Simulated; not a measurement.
# Tl3Se3As, PBE with spin-orbit coupling: a self-consistent calculation at fixed positions

Program: an electronic-structure code (development build), plane waves with its own PAW datasets. The cell is strained, with displaced atoms. It was generated, and needn't be a real material.

## Input

Lengths are in Å, energies in eV and positions fractional. Keys for the starting density, mixing and convergence are left out.

```yaml
crystal:
  lattice:
    - [5.151323, 2.829399, 2.388223]
    - [-5.245517, 3.04692, 2.322711]
    - [0.141281, -5.922253, 2.410801]
  atoms:
    - { symbol: Tl, position: [0.212253, 0.20228, 0.592689] }
    - { symbol: Tl, position: [0.597538, 0.200806, 0.206204] }
    - { symbol: Tl, position: [0.211211, 0.587282, 0.209714] }
    - { symbol: Se, position: [0.668308, 0.651103, 0.049166] }
    - { symbol: Se, position: [0.054976, 0.656971, 0.673627] }
    - { symbol: Se, position: [0.662971, 0.046528, 0.648386] }
    - { symbol: As, position: [0.739632, 0.749012, 0.752344] }
kpoints:
  mp_grid: { grid: [3, 3, 3], shift: [0.0, 0.0, 0.0] }
magnetization:
  noncollinear: true
  spin_orbit: true
scf:
  occupations: { method: fermi_dirac }
hamiltonian:
  pseudopotentials: { kind: paw_fr }
  xc: pbe
basis:
  ecutwfc: 420
```

## Result

- Free energy: -55704.4186 eV per cell, -7957.7741 eV per atom (its zero depends on the PAW datasets)
- Energy extrapolated to zero smearing: -55704.3592 eV per cell
- Valence electrons: 102
- k-points at the start of the run: 14
- Spin: spinor wavefunctions, with every site's spin moment under 0.01 μB

Electrons near each atom are the smooth valence density's integral over a sphere (radii in Å: Tl 1.40, Se 1.40, As 1.40). The spheres may overlap, only waves up to 11 Å⁻¹ are summed, and the values aren't ionic charges.

| Atom | Electrons |
|---|---|
| Tl 1 | 11.15 |
| Tl 2 | 11.14 |
| Tl 3 | 11.15 |
| Se 4 | 14.97 |
| Se 5 | 14.90 |
| Se 6 | 14.90 |
| As 7 | 14.13 |

Long-wave Fourier components of the smooth valence density, as the integral over the cell of the density times exp(-iG·r), in electrons:

| h k l | d, Å | Re | Im |
|---|---|---|---|
| 0 0 1 | 5.583 | -4.61 | 18.2 |
| 0 1 0 | 5.568 | -5.27 | 17.7 |
| 1 0 0 | 5.548 | -5.41 | 18.2 |
| 0 1 -1 | 5.227 | -0.76 | 1.45 |
| 1 -1 0 | 5.195 | -0.16 | 0.59 |
| 1 0 -1 | 5.042 | 1.00 | 0.20 |
| 1 -1 1 | 3.874 | 11.5 | 6.31 |
| 1 1 -1 | 3.739 | 10.2 | 8.06 |
| 1 -1 -1 | 3.736 | 11.4 | -10.5 |
| 1 0 1 | 3.337 | -20.5 | 22.2 |
| 0 1 1 | 3.295 | -25.5 | 22.1 |
| 1 1 0 | 3.289 | -22.9 | 21.6 |
| 0 1 -2 | 3.084 | -1.99 | -5.71 |
| 0 2 -1 | 3.077 | -5.98 | 5.20 |

This state isn't known to be the ground state.
